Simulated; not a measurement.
# Ni4Sb2Te4Mg, r2SCAN: a self-consistent calculation at fixed positions

Program: an electronic-structure code (development build), plane waves with its own PAW datasets. The cell is a crystal's, with a point defect. It was generated, and needn't be a real material.

## Input

Lengths are in Å, energies in eV and positions fractional. Keys for the starting density, mixing and convergence are left out.

```yaml
crystal:
  lattice:
    - [2.031987, 3.352457, -0.118732]
    - [-2.039015, 3.356514, 0.060967]
    - [-0.720911, -0.133794, 15.789473]
  atoms:
    - { symbol: Ni, position: [0.997881, 0.986865, 0.162591] }
    - { symbol: Ni, position: [0.989559, 0.026264, 0.670272] }
    - { symbol: Ni, position: [0.012071, 0.991053, 0.333122] }
    - { symbol: Ni, position: [0.993625, 0.99671, 0.836913] }
    - { symbol: Sb, position: [0.346287, 0.335147, 0.245755] }
    - { symbol: Sb, position: [0.670883, 0.660888, 0.747275] }
    - { symbol: Te, position: [0.326717, 0.358236, 0.591133] }
    - { symbol: Te, position: [0.672862, 0.664142, 0.087378] }
    - { symbol: Te, position: [0.339194, 0.32991, 0.907334] }
    - { symbol: Te, position: [0.660572, 0.663801, 0.411263] }
    - { symbol: Mg, position: [0.662121, 0.673044, 0.56964] }
kpoints:
  mp_grid: { grid: [5, 5, 2], shift: [0.0, 0.0, 0.5] }
magnetization:
  spin_polarized: false
scf:
  occupations: { method: fermi_dirac, width: 0.0869 }
  lower_state_search: "off"
hamiltonian:
  pseudopotentials: { kind: paw }
  xc: r2scan
basis:
  ecutwfc: 500
```

## Result

- Free energy: -66284.1761 eV per cell, -6025.8342 eV per atom (its zero depends on the PAW datasets)
- Energy extrapolated to zero smearing: -66284.1155 eV per cell
- Valence electrons: 176
- k-points at the start of the run: 25
- Spin: not polarised

Electrons near each atom are the smooth valence density's integral over a sphere (radii in Å: Ni 1.38, Sb 1.40, Te 1.40, Mg 1.40). The spheres may overlap, only waves up to 11 Å⁻¹ are summed, and the values aren't ionic charges.

| Atom | Electrons |
|---|---|
| Ni 1 | 17.85 |
| Ni 2 | 18.00 |
| Ni 3 | 17.75 |
| Ni 4 | 17.84 |
| Sb 5 | 13.15 |
| Sb 6 | 13.28 |
| Te 7 | 14.71 |
| Te 8 | 14.13 |
| Te 9 | 14.15 |
| Te 10 | 14.29 |
| Mg 11 | 10.12 |

Long-wave Fourier components of the smooth valence density, as its integral over the cell times exp(-iG·r), in electrons:

| h k l | d, Å | Re | Im |
|---|---|---|---|
| 0 0 1 | 15.741 | -7.63 | 5.01 |
| 0 0 2 | 7.870 | -30.0 | -7.73 |
| 0 0 3 | 5.247 | -2.53 | 6.84 |
| 0 0 4 | 3.935 | -40.6 | -5.93 |
| 0 1 0 | 3.477 | 21.6 | 7.15 |
| 1 0 0 | 3.468 | 22.8 | 7.62 |
| 1 0 -1 | 3.449 | 6.62 | -4.12 |
| 0 1 1 | 3.445 | 8.40 | -7.96 |
| 1 1 0 | 3.354 | 25.7 | -5.08 |
| 0 1 -1 | 3.348 | 2.64 | -3.30 |
| 1 0 1 | 3.327 | 2.27 | -5.61 |
| 1 1 -1 | 3.292 | 1.10 | 9.85 |
| 1 0 -2 | 3.278 | -35.0 | 1.52 |
| 1 1 1 | 3.269 | 4.82 | 6.11 |

This state isn't known to be the ground state.
